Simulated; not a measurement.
# KAs3Zn4, a composed functional: a self-consistent calculation at fixed positions

Program: an electronic-structure code (development build), plane waves with its own PAW datasets. The cell is a known structure type with other elements put in, at an estimated volume. It was generated, and needn't be a real material.

## Input

Lengths are in Å, energies in eV and positions fractional. Keys for the starting density, mixing and convergence are left out.

```yaml
crystal:
  lattice:
    - [4.115225, 0.0, 0.0]
    - [0.0, 4.115225, 0.0]
    - [0.0, 0.0, 10.408286]
  atoms:
    - { symbol: K, position: [0.0, 0.0, 0.5] }
    - { symbol: As, position: [0.5, 0.5, 0.27771] }
    - { symbol: As, position: [0.5, 0.5, 0.72229] }
    - { symbol: As, position: [0.0, 0.0, 0.0] }
    - { symbol: Zn, position: [0.0, 0.5, 0.15339] }
    - { symbol: Zn, position: [0.5, 0.0, 0.15339] }
    - { symbol: Zn, position: [0.0, 0.5, 0.84661] }
    - { symbol: Zn, position: [0.5, 0.0, 0.84661] }
kpoints:
  mp_grid: { grid: [5, 5, 2], shift: [0.5, 0.5, 0.5] }
magnetization:
  spin_polarized: false
scf:
  occupations: { method: cold, width: 0.1554 }
  lower_state_search: "off"
hamiltonian:
  pseudopotentials: { kind: paw }
  xc: { exchange: r2scan, correlation: pbesol }
basis:
  ecutwfc: 500
```

## Result

- Free energy: -29482.1537 eV per cell, -3685.2692 eV per atom (its zero depends on the PAW datasets)
- Energy extrapolated to zero smearing: -29482.1537 eV per cell
- Valence electrons: 102
- k-points at the start of the run: 6
- Spin: not polarised

Electrons near each atom are the smooth valence density's integral over a sphere (radii in Å: K 1.40, As 1.40, Zn 1.40). The spheres may overlap, only waves up to 11 Å⁻¹ are summed, and the values aren't ionic charges.

| Atom | Electrons |
|---|---|
| K 1 | 7.78 |
| As 2 | 14.28 |
| As 3 | 14.28 |
| As 4 | 14.45 |
| Zn 5 | 11.35 |
| Zn 6 | 11.35 |
| Zn 7 | 11.35 |
| Zn 8 | 11.35 |

Long-wave Fourier components of the smooth valence density, as its integral over the cell times exp(-iG·r), in electrons:

| h k l | d, Å | Re | Im |
|---|---|---|---|
| 0 0 1 | 10.408 | 27.4 | 0.00 |
| 0 0 2 | 5.204 | -19.1 | 0.00 |
| 0 1 0 | 4.115 | -5.89 | 0.00 |
| 1 0 0 | 4.115 | -5.89 | 0.00 |
| 0 1 1 | 3.827 | 9.67 | 0.00 |
| 0 1 -1 | 3.827 | 9.67 | 0.00 |
| 1 0 1 | 3.827 | 9.67 | 0.00 |
| 1 0 -1 | 3.827 | 9.67 | 0.00 |
| 0 0 3 | 3.469 | -18.6 | 0.00 |
| 0 1 2 | 3.228 | 35.9 | 0.00 |
| 0 1 -2 | 3.228 | 35.9 | 0.00 |
| 1 0 2 | 3.228 | 35.9 | 0.00 |
| 1 0 -2 | 3.228 | 35.9 | 0.00 |
| 1 1 0 | 2.910 | 1.54 | 0.00 |

This state isn't known to be the ground state.
